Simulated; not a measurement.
# Ca2C2O6, a composed functional: a self-consistent calculation at fixed positions

Program: an electronic-structure code (development build), plane waves with its own PAW datasets. The cell matches entry 9000095 of the Crystallography Open Database, at 1.017 times its volume per atom.

## Input

Lengths are in Å, energies in eV and positions fractional. Keys for the starting density, mixing and convergence are left out.

```yaml
crystal:
  lattice:
    - [2.50914908, 1.44865898, 5.71942179]
    - [-2.50914908, 1.44865898, 5.71942179]
    - [0.0, -2.89731796, 5.71942179]
  atoms:
    - { symbol: Ca, position: [0.0, 0.0, 0.0] }
    - { symbol: Ca, position: [0.5, 0.5, 0.5] }
    - { symbol: C, position: [0.25, 0.25, 0.25] }
    - { symbol: C, position: [0.75, 0.75, 0.75] }
    - { symbol: O, position: [0.5078, 0.9922, 0.25] }
    - { symbol: O, position: [0.25, 0.5078, 0.9922] }
    - { symbol: O, position: [0.9922, 0.25, 0.5078] }
    - { symbol: O, position: [0.4922, 0.0078, 0.75] }
    - { symbol: O, position: [0.75, 0.4922, 0.0078] }
    - { symbol: O, position: [0.0078, 0.75, 0.4922] }
kpoints:
  mp_grid: { grid: [4, 4, 4], shift: [0.5, 0.5, 0.5] }
magnetization:
  spin_polarized: false
scf:
  occupations: { method: gaussian, width: 0.1164 }
  lower_state_search: "off"
hamiltonian:
  pseudopotentials: { kind: paw }
  xc:
    exchange: { pbe: { weight: 1.0, kappa: 1.003, mu: 0.2422 } }
    correlation: pbesol
basis:
  ecutwfc: 420
```

## Result

- Free energy: -7598.5207 eV per cell, -759.8521 eV per atom (its zero depends on the PAW datasets)
- Energy extrapolated to zero smearing: -7598.5207 eV per cell
- Valence electrons: 64
- k-points at the start of the run: 10
- Spin: not polarised

Electrons near each atom are the smooth valence density's integral over a sphere (radii in Å: Ca 1.40, C 1.06, O 0.95). The spheres may overlap, only waves up to 11 Å⁻¹ are summed, and the values aren't ionic charges.

| Atom | Electrons |
|---|---|
| Ca 1 | 8.52 |
| Ca 2 | 8.52 |
| C 3 | 5.88 |
| C 4 | 5.88 |
| O 5 | 5.98 |
| O 6 | 5.98 |
| O 7 | 5.98 |
| O 8 | 5.98 |
| O 9 | 5.98 |
| O 10 | 5.98 |

Long-wave Fourier components of the smooth valence density, as its integral over the cell times exp(-iG·r), in electrons:

| h k l | d, Å | Re | Im |
|---|---|---|---|
| 1 0 1 | 3.877 | -0.74 | 0.00 |
| 0 1 1 | 3.877 | -0.74 | 0.00 |
| 1 1 0 | 3.877 | -0.74 | 0.00 |
| 1 1 2 | 3.053 | 23.7 | 0.00 |
| 2 1 1 | 3.053 | 23.7 | 0.00 |
| 1 2 1 | 3.053 | 23.7 | 0.00 |
| 2 2 2 | 2.860 | -19.3 | 0.00 |
| 1 -1 0 | 2.509 | 4.04 | 0.00 |
| 0 1 -1 | 2.509 | 4.04 | 0.00 |
| 1 0 -1 | 2.509 | 4.04 | 0.00 |
| 2 0 1 | 2.298 | -15.2 | 0.00 |
| 0 1 2 | 2.298 | -15.2 | 0.00 |
| 0 2 1 | 2.298 | 15.2 | 0.00 |
| 1 0 2 | 2.298 | 15.2 | 0.00 |

This state isn't known to be the ground state.
